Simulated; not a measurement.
# Rb4Mn2Na2O8, revPBE: a self-consistent calculation at fixed positions

Program: an electronic-structure code (development build), plane waves with its own PAW datasets. The cell matches entry 2206577 of the Crystallography Open Database, at 0.967 times its volume per atom.

## Input

Lengths are in Å, energies in eV and positions fractional. Keys for the starting density, mixing and convergence are left out.

```yaml
crystal:
  lattice:
    - [5.84173285, 0.0, 0.0]
    - [0.0, 5.91520195, 0.0]
    - [-0.30452596, 0.0, 7.85548825]
  atoms:
    - { symbol: Rb, position: [0.29985, 0.25, 0.50484] }
    - { symbol: Rb, position: [0.70015, 0.75, 0.49516] }
    - { symbol: Rb, position: [0.85438, 0.25, 0.82005] }
    - { symbol: Rb, position: [0.14562, 0.75, 0.17995] }
    - { symbol: Mn, position: [0.78706, 0.25, 0.25549] }
    - { symbol: Mn, position: [0.21294, 0.75, 0.74451] }
    - { symbol: Na, position: [0.3668, 0.25, 0.0259] }
    - { symbol: Na, position: [0.6332, 0.75, 0.9741] }
    - { symbol: O, position: [0.7983, 0.25, 0.4681] }
    - { symbol: O, position: [0.2017, 0.75, 0.5319] }
    - { symbol: O, position: [0.0524, 0.25, 0.1793] }
    - { symbol: O, position: [0.9476, 0.75, 0.8207] }
    - { symbol: O, position: [0.6402, 0.0223, 0.1813] }
    - { symbol: O, position: [0.3598, 0.5223, 0.8187] }
    - { symbol: O, position: [0.3598, 0.9777, 0.8187] }
    - { symbol: O, position: [0.6402, 0.4777, 0.1813] }
kpoints:
  mp_grid: { grid: [3, 3, 3], shift: [0.0, 0.5, 0.5] }
magnetization:
  spin_polarized: false
scf:
  occupations: { method: fermi_dirac }
  lower_state_search: "off"
hamiltonian:
  pseudopotentials: { kind: paw }
  xc: revpbe
basis:
  ecutwfc: 420
```

## Result

- Free energy: -28425.7048 eV per cell, -1776.6065 eV per atom (its zero depends on the PAW datasets)
- Energy extrapolated to zero smearing: -28425.4526 eV per cell
- Valence electrons: 132
- k-points at the start of the run: 10
- Spin: not polarised

Electrons near each atom are the smooth valence density's integral over a sphere (radii in Å: Rb 1.40, Mn 1.40, Na 1.40, O 0.95). The spheres may overlap, only waves up to 11 Å⁻¹ are summed, and the values aren't ionic charges.

| Atom | Electrons |
|---|---|
| Rb 1 | 7.50 |
| Rb 2 | 7.50 |
| Rb 3 | 7.49 |
| Rb 4 | 7.49 |
| Mn 5 | 17.49 |
| Mn 6 | 17.49 |
| Na 7 | 8.49 |
| Na 8 | 8.49 |
| O 9 | 5.70 |
| O 10 | 5.70 |
| O 11 | 5.71 |
| O 12 | 5.71 |
| O 13 | 5.70 |
| O 14 | 5.70 |
| O 15 | 5.70 |
| O 16 | 5.70 |

Long-wave Fourier components of the smooth valence density, as its integral over the cell times exp(-iG·r), in electrons:

| h k l | d, Å | Re | Im |
|---|---|---|---|
| 0 0 1 | 7.856 | 10.1 | 0.00 |
| 1 0 0 | 5.837 | -0.79 | 0.00 |
| 1 0 -1 | 4.775 | -35.9 | 0.00 |
| 0 1 1 | 4.725 | -30.6 | 0.00 |
| 0 1 -1 | 4.725 | 30.6 | 0.00 |
| 1 0 1 | 4.601 | 20.1 | 0.00 |
| 1 1 0 | 4.155 | 19.1 | 0.00 |
| 1 -1 0 | 4.155 | -19.1 | 0.00 |
| 0 0 2 | 3.928 | -15.8 | 0.00 |
| 1 1 -1 | 3.715 | -2.10 | 0.00 |
| 1 -1 -1 | 3.715 | 2.10 | 0.00 |
| 1 1 1 | 3.632 | -13.5 | 0.00 |
| 1 -1 1 | 3.632 | 13.5 | 0.00 |
| 1 0 -2 | 3.319 | -9.69 | 0.00 |

This state isn't known to be the ground state.
